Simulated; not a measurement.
# As2Tb6, r2SCAN: a self-consistent calculation at fixed positions

Program: an electronic-structure code (development build), plane waves with its own PAW datasets. The cell is a known structure type with other elements put in, at an estimated volume. It was generated, and needn't be a real material.

## Input

Lengths are in Å, energies in eV and positions fractional. Keys for the starting density, mixing and convergence are left out.

```yaml
crystal:
  lattice:
    - [2.708997, 4.692116, 0.0]
    - [-2.708997, 4.692116, 0.0]
    - [0.0, 0.0, 9.645437]
  atoms:
    - { symbol: As, position: [0.3333, 0.3334, 0.25] }
    - { symbol: As, position: [0.6666, 0.6667, 0.75] }
    - { symbol: Tb, position: [0.0, 0.0, 0.25] }
    - { symbol: Tb, position: [0.0, 0.0, 0.75] }
    - { symbol: Tb, position: [0.3333, 0.3334, 0.597] }
    - { symbol: Tb, position: [0.6666, 0.6667, 0.097] }
    - { symbol: Tb, position: [0.3333, 0.3334, 0.903] }
    - { symbol: Tb, position: [0.6667, 0.6667, 0.403] }
kpoints:
  mp_grid: { grid: [4, 4, 2], shift: [0.0, 0.0, 0.0] }
magnetization:
  spin_polarized: false
scf:
  occupations: { method: fermi_dirac, width: 0.0202 }
  lower_state_search: standard
hamiltonian:
  pseudopotentials: { kind: paw }
  xc: r2scan
basis:
  ecutwfc: 500
```

## Result

- Free energy: -69439.6159 eV per cell, -8679.9520 eV per atom (its zero depends on the PAW datasets)
- Energy extrapolated to zero smearing: -69439.6037 eV per cell
- Valence electrons: 144
- k-points at the start of the run: 20
- Spin: not polarised

Electrons near each atom are the smooth valence density's integral over a sphere (radii in Å: As 1.40, Tb 1.40). The spheres may overlap, only waves up to 11 Å⁻¹ are summed, and the values aren't ionic charges.

| Atom | Electrons |
|---|---|
| As 1 | 13.98 |
| As 2 | 13.98 |
| Tb 3 | 16.79 |
| Tb 4 | 16.79 |
| Tb 5 | 16.85 |
| Tb 6 | 16.85 |
| Tb 7 | 16.85 |
| Tb 8 | 16.85 |

Long-wave Fourier components of the smooth valence density, as its integral over the cell times exp(-iG·r), in electrons:

| h k l | d, Å | Re | Im |
|---|---|---|---|
| 0 0 2 | 4.823 | -35.0 | 0.00 |
| 0 1 0 | 4.692 | -12.5 | 0.01 |
| 1 0 0 | 4.692 | -12.5 | -0.01 |
| 1 1 0 | 4.692 | -12.5 | 0.00 |
| 0 1 1 | 4.219 | 7.47 | 0.00 |
| 0 1 -1 | 4.219 | -7.49 | 0.00 |
| 1 0 1 | 4.219 | 7.47 | -0.01 |
| 1 0 -1 | 4.219 | -7.50 | 0.00 |
| 1 1 1 | 4.219 | -7.48 | 0.00 |
| 1 1 -1 | 4.219 | 7.48 | -0.01 |
| 0 1 2 | 3.363 | -22.6 | 0.00 |
| 0 1 -2 | 3.363 | -22.6 | 0.00 |
| 1 0 2 | 3.363 | -22.6 | 0.01 |
| 1 0 -2 | 3.363 | -22.6 | 0.00 |

This state isn't known to be the ground state.
